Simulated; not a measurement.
# Hf4Pd8, a composed functional: a self-consistent calculation at fixed positions

Program: an electronic-structure code (development build), plane waves with its own PAW datasets. The cell is a known structure type with other elements put in, at an estimated volume. It was generated, and needn't be a real material.

## Input

Lengths are in Å, energies in eV and positions fractional. Keys for the starting density, mixing and convergence are left out.

```yaml
crystal:
  lattice:
    - [5.047695, 0.0, 0.0]
    - [-2.523848, 4.371436, 0.0]
    - [0.0, 0.0, 8.299644]
  atoms:
    - { symbol: Hf, position: [0.3333, 0.6667, 0.063] }
    - { symbol: Hf, position: [0.6666, 0.3333, 0.563] }
    - { symbol: Hf, position: [0.3333, 0.6667, 0.437] }
    - { symbol: Hf, position: [0.6667, 0.3334, 0.937] }
    - { symbol: Pd, position: [0.833, 0.666, 0.25] }
    - { symbol: Pd, position: [0.167, 0.833, 0.75] }
    - { symbol: Pd, position: [0.334, 0.167, 0.25] }
    - { symbol: Pd, position: [0.167, 0.334, 0.75] }
    - { symbol: Pd, position: [0.833, 0.167, 0.25] }
    - { symbol: Pd, position: [0.666, 0.833, 0.75] }
    - { symbol: Pd, position: [0.0, 0.0, 0.0] }
    - { symbol: Pd, position: [0.0, 0.0, 0.5] }
kpoints:
  mp_grid: { grid: [4, 4, 2], shift: [0.0, 0.0, 0.5] }
magnetization:
  spin_polarized: false
scf:
  occupations: { method: fermi_dirac }
  lower_state_search: "off"
hamiltonian:
  pseudopotentials: { kind: paw }
  xc: { exchange: rpbe, correlation: lyp }
basis:
  ecutwfc: 420
```

## Result

- Free energy: -118709.6531 eV per cell, -9892.4711 eV per atom (its zero depends on the PAW datasets)
- Energy extrapolated to zero smearing: -118709.4656 eV per cell
- Valence electrons: 248
- k-points at the start of the run: 10
- Spin: not polarised

Electrons near each atom are the smooth valence density's integral over a sphere (radii in Å: Hf 1.40, Pd 1.40). The spheres may overlap, only waves up to 11 Å⁻¹ are summed, and the values aren't ionic charges.

| Atom | Electrons |
|---|---|
| Hf 1 | 24.04 |
| Hf 2 | 24.04 |
| Hf 3 | 24.04 |
| Hf 4 | 24.04 |
| Pd 5 | 17.84 |
| Pd 6 | 17.84 |
| Pd 7 | 17.84 |
| Pd 8 | 17.84 |
| Pd 9 | 17.84 |
| Pd 10 | 17.84 |
| Pd 11 | 17.83 |
| Pd 12 | 17.83 |

Long-wave Fourier components of the smooth valence density, as the integral over the cell of the density times exp(-iG·r), in electrons:

| h k l | d, Å | Re | Im |
|---|---|---|---|
| 1 0 0 | 4.371 | 1.25 | -0.01 |
| 0 1 0 | 4.371 | 1.25 | 0.01 |
| 1 -1 0 | 4.371 | 1.24 | -0.01 |
| 0 0 2 | 4.150 | 1.20 | 0.00 |
| 1 0 1 | 3.868 | -2.75 | 0.00 |
| 1 0 -1 | 3.868 | 2.77 | 0.01 |
| 0 1 1 | 3.868 | 2.75 | 0.00 |
| 0 1 -1 | 3.868 | -2.77 | 0.01 |
| 1 -1 1 | 3.868 | 2.75 | 0.01 |
| 1 -1 -1 | 3.868 | -2.75 | -0.01 |
| 0 1 2 | 3.010 | -12.5 | 0.00 |
| 0 1 -2 | 3.010 | -12.5 | 0.01 |
| 1 0 2 | 3.010 | -12.5 | 0.00 |
| 1 0 -2 | 3.010 | -12.5 | -0.01 |

This state isn't known to be the ground state.
